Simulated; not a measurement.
# Ni, PBE: a self-consistent calculation at fixed positions

Program: an electronic-structure code (development build), plane waves with its own PAW datasets. The system is an isolated atom, molecule or cluster in a periodic box.

## Input

Lengths are in Å, energies in eV and positions fractional. Keys for the starting density, mixing and convergence are left out.

```yaml
crystal:
  lattice:
    - [7.625523, 0.0, 0.0]
    - [0.0, 6.306977, 0.0]
    - [0.0, 0.0, 9.008548]
  atoms:
    - { symbol: Ni, position: [0.320118, 0.796099, 0.545235] }
kpoints:
  mp_grid: { grid: [1, 1, 1], shift: [0.0, 0.0, 0.0] }
magnetization:
  spin_polarized: false
scf:
  occupations: { method: fermi_dirac }
  lower_state_search: "off"
hamiltonian:
  pseudopotentials: { kind: paw }
  xc: pbe
basis:
  ecutwfc: 420
```

## Result

- Free energy: -5834.7748 eV per cell, -5834.7748 eV per atom (its zero depends on the PAW datasets)
- Energy extrapolated to zero smearing: -5834.5390 eV per cell
- Valence electrons: 18
- k-points at the start of the run: 1
- Spin: not polarised

Electrons near each atom are the smooth valence density's integral over a sphere (radii in Å: Ni 1.38). The spheres may overlap, only waves up to 11 Å⁻¹ are summed, and the values aren't ionic charges.

| Atom | Electrons |
|---|---|
| Ni 1 | 16.80 |

Long-wave Fourier components of the smooth valence density, as its integral over the cell times exp(-iG·r), in electrons:

| h k l | d, Å | Re | Im |
|---|---|---|---|
| 0 0 1 | 9.008 | -16.6 | 4.85 |
| 1 0 0 | 7.625 | -7.26 | -15.4 |
| 0 1 0 | 6.307 | 4.75 | 15.9 |
| 1 0 1 | 5.820 | 10.9 | 12.3 |
| 1 0 -1 | 5.820 | 2.56 | 16.2 |
| 0 1 1 | 5.167 | -8.73 | -13.5 |
| 0 1 -1 | 5.167 | -0.09 | -16.1 |
| 1 1 0 | 4.860 | 11.8 | -10.6 |
| 1 -1 0 | 4.860 | -15.7 | 2.39 |
| 0 0 2 | 4.504 | 13.2 | -8.42 |
| 1 1 1 | 4.277 | -8.13 | 13.1 |
| 1 1 -1 | 4.277 | -13.9 | 6.64 |
| 1 -1 1 | 4.277 | 14.0 | -6.49 |
| 1 -1 -1 | 4.277 | 15.3 | 2.05 |

This state isn't known to be the ground state.
